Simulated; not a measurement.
# HgRu, a composed functional: a self-consistent calculation at fixed positions

Program: an electronic-structure code (development build), plane waves with its own PAW datasets. The cell is a known structure type with other elements put in, at an estimated volume. It was generated, and needn't be a real material.

## Input

Lengths are in Å, energies in eV and positions fractional. Keys for the starting density, mixing and convergence are left out.

```yaml
crystal:
  lattice:
    - [0.0, 2.69008905, 2.69008905]
    - [2.69008905, 0.0, 2.69008905]
    - [2.69008905, 2.69008905, 0.0]
  atoms:
    - { symbol: Hg, position: [0.0, 0.0, 0.0] }
    - { symbol: Ru, position: [0.5, 0.5, 0.5], spin: 2.0 }
kpoints:
  mp_grid: { grid: [6, 6, 6], shift: [0, 0, 0] }
magnetization:
  spin_polarized: true
scf:
  occupations: { method: fermi_dirac }
hamiltonian:
  pseudopotentials: { kind: paw }
  xc: { exchange: pbe, correlation: pbe, exx: { coeff: 0.445 } }
basis:
  ecutwfc: 420
```

## Result

- Free energy: -19693.5006 eV per cell, -9846.7503 eV per atom (its zero depends on the PAW datasets)
- Energy extrapolated to zero smearing: -19693.4998 eV per cell
- Valence electrons: 36
- k-points at the start of the run: 16
- Spin: collinear
- Total spin moment of the cell: about 2.5 μB

Electrons near each atom are the smooth valence density's integral over a sphere (radii in Å: Hg 1.40, Ru 1.40). The spheres may overlap, only waves up to 11 Å⁻¹ are summed, and the values aren't ionic charges. The spin moments are the program's own, from other spheres that don't overlap.

| Atom | Electrons | Spin moment, μB |
|---|---|---|
| Hg 1 | 18.88 | -0.02 |
| Ru 2 | 14.84 | 2.42 |

Long-wave Fourier components of the smooth valence density, as its integral over the cell times exp(-iG·r), in electrons:

| h k l | d, Å | Re | Im |
|---|---|---|---|
| 0 0 1 | 3.106 | 2.98 | 0.00 |
| 0 1 0 | 3.106 | 2.98 | 0.00 |
| 1 0 0 | 3.106 | 2.98 | 0.00 |
| 1 1 1 | 3.106 | 2.98 | 0.00 |
| 0 1 1 | 2.690 | 19.9 | 0.00 |
| 1 0 1 | 2.690 | 19.9 | 0.00 |
| 1 1 0 | 2.690 | 19.9 | 0.00 |
| 0 1 -1 | 1.902 | 12.5 | 0.00 |
| 1 0 -1 | 1.902 | 12.5 | 0.00 |
| 1 1 2 | 1.902 | 12.5 | 0.00 |
| 1 -1 0 | 1.902 | 12.5 | 0.00 |
| 1 2 1 | 1.902 | 12.5 | 0.00 |
| 2 1 1 | 1.902 | 12.5 | 0.00 |
| 0 1 2 | 1.622 | 1.32 | 0.00 |

This state isn't known to be the ground state.
